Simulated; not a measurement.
# WBa2, a composed functional: a self-consistent calculation at fixed positions

Program: an electronic-structure code (development build), plane waves with its own PAW datasets. The cell is a known structure type with other elements put in, then strained and with its atoms displaced. It was generated, and needn't be a real material.

## Input

Lengths are in Å, energies in eV and positions fractional. Keys for the starting density, mixing and convergence are left out.

```yaml
crystal:
  lattice:
    - [0.12673, 4.240585, -0.141248]
    - [3.978667, 0.12673, -0.123908]
    - [2.273134, 2.434941, -7.605627]
  atoms:
    - { symbol: W, position: [0.988469, 0.983487, 0.963896] }
    - { symbol: Ba, position: [0.400906, 0.40595, 0.242828] }
    - { symbol: Ba, position: [0.614907, 0.551996, 0.779271] }
kpoints:
  mp_grid: { grid: [5, 5, 3], shift: [0.5, 0.0, 0.5] }
magnetization:
  spin_polarized: false
scf:
  occupations: { method: gaussian, width: 0.0381 }
  lower_state_search: "off"
hamiltonian:
  pseudopotentials: { kind: paw }
  xc:
    exchange: { pbe: { weight: 1.0, kappa: 1.13, mu: 0.1465 } }
    correlation: lda
basis:
  ecutwfc: 420
```

## Result

- Free energy: -22247.6867 eV per cell, -7415.8956 eV per atom (its zero depends on the PAW datasets)
- Energy extrapolated to zero smearing: -22247.6853 eV per cell
- Valence electrons: 34
- k-points at the start of the run: 38
- Spin: not polarised

Electrons near each atom are the smooth valence density's integral over a sphere (radii in Å: W 1.40, Ba 1.40). The spheres may overlap, only waves up to 11 Å⁻¹ are summed, and the values aren't ionic charges.

| Atom | Electrons |
|---|---|
| W 1 | 12.21 |
| Ba 2 | 7.43 |
| Ba 3 | 7.52 |

Long-wave Fourier components of the smooth valence density, as its integral over the cell times exp(-iG·r), in electrons:

| h k l | d, Å | Re | Im |
|---|---|---|---|
| 0 0 1 | 7.451 | 14.3 | 2.75 |
| 1 0 1 | 4.138 | 1.78 | 3.81 |
| 1 0 0 | 4.000 | 1.41 | 1.13 |
| 0 1 1 | 3.891 | 3.44 | 2.71 |
| 0 1 0 | 3.781 | 0.51 | -0.20 |
| 0 0 2 | 3.725 | -1.19 | 5.17 |
| 1 0 2 | 3.326 | 12.0 | 3.15 |
| 0 1 2 | 3.191 | 12.6 | 4.10 |
| 1 0 -1 | 3.122 | 11.4 | -0.99 |
| 0 1 -1 | 3.017 | 9.56 | -0.40 |
| 1 1 1 | 2.982 | 13.2 | 2.95 |
| 1 1 2 | 2.857 | 4.20 | 4.13 |
| 1 -1 0 | 2.812 | 12.6 | -1.25 |
| 1 1 0 | 2.688 | 8.42 | 1.30 |

This state isn't known to be the ground state.
